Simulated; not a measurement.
# Tm2K2Se2, r2SCAN: a self-consistent calculation at fixed positions

Program: an electronic-structure code (development build), plane waves with its own PAW datasets. The cell is a known structure type with other elements put in, at an estimated volume. It was generated, and needn't be a real material.

## Input

Lengths are in Å, energies in eV and positions fractional. Keys for the starting density, mixing and convergence are left out.

```yaml
crystal:
  lattice:
    - [4.717913, 0.0, 0.0]
    - [0.0, 4.717913, 0.0]
    - [0.0, 0.0, 7.563075]
  atoms:
    - { symbol: Tm, position: [0.75, 0.25, 0.0] }
    - { symbol: Tm, position: [0.25, 0.75, 0.0] }
    - { symbol: K, position: [0.25, 0.25, 0.6453] }
    - { symbol: K, position: [0.75, 0.75, 0.3547] }
    - { symbol: Se, position: [0.25, 0.25, 0.1996] }
    - { symbol: Se, position: [0.75, 0.75, 0.8004] }
kpoints:
  mp_grid: { grid: [4, 4, 3], shift: [0.5, 0.5, 0.0] }
magnetization:
  spin_polarized: false
scf:
  occupations: { method: fermi_dirac }
  lower_state_search: "off"
hamiltonian:
  pseudopotentials: { kind: paw }
  xc: r2scan
basis:
  ecutwfc: 500
```

## Result

- Free energy: -39891.2229 eV per cell, -6648.5371 eV per atom (its zero depends on the PAW datasets)
- Energy extrapolated to zero smearing: -39890.9499 eV per cell
- Valence electrons: 96
- k-points at the start of the run: 6
- Spin: not polarised

Electrons near each atom are the smooth valence density's integral over a sphere (radii in Å: Tm 1.40, K 1.40, Se 1.40). The spheres may overlap, only waves up to 11 Å⁻¹ are summed, and the values aren't ionic charges.

| Atom | Electrons |
|---|---|
| Tm 1 | 21.10 |
| Tm 2 | 21.10 |
| K 3 | 7.88 |
| K 4 | 7.88 |
| Se 5 | 15.21 |
| Se 6 | 15.21 |

Long-wave Fourier components of the smooth valence density, as its integral over the cell times exp(-iG·r), in electrons:

| h k l | d, Å | Re | Im |
|---|---|---|---|
| 0 0 1 | 7.563 | 42.5 | 0.00 |
| 0 1 1 | 4.003 | -14.5 | 0.00 |
| 0 1 -1 | 4.003 | 14.5 | 0.00 |
| 1 0 1 | 4.003 | -14.5 | 0.00 |
| 1 0 -1 | 4.003 | 14.5 | 0.00 |
| 0 0 2 | 3.781 | 12.4 | 0.00 |
| 1 1 0 | 3.336 | -1.02 | 0.00 |
| 1 -1 0 | 3.336 | 1.02 | 0.00 |
| 1 1 1 | 3.052 | 31.4 | 0.00 |
| 1 1 -1 | 3.052 | 31.4 | 0.00 |
| 1 -1 1 | 3.052 | -31.4 | 0.00 |
| 1 -1 -1 | 3.052 | -31.4 | 0.00 |
| 0 1 2 | 2.951 | -22.3 | 0.00 |
| 0 1 -2 | 2.951 | 22.3 | 0.00 |

This state isn't known to be the ground state.
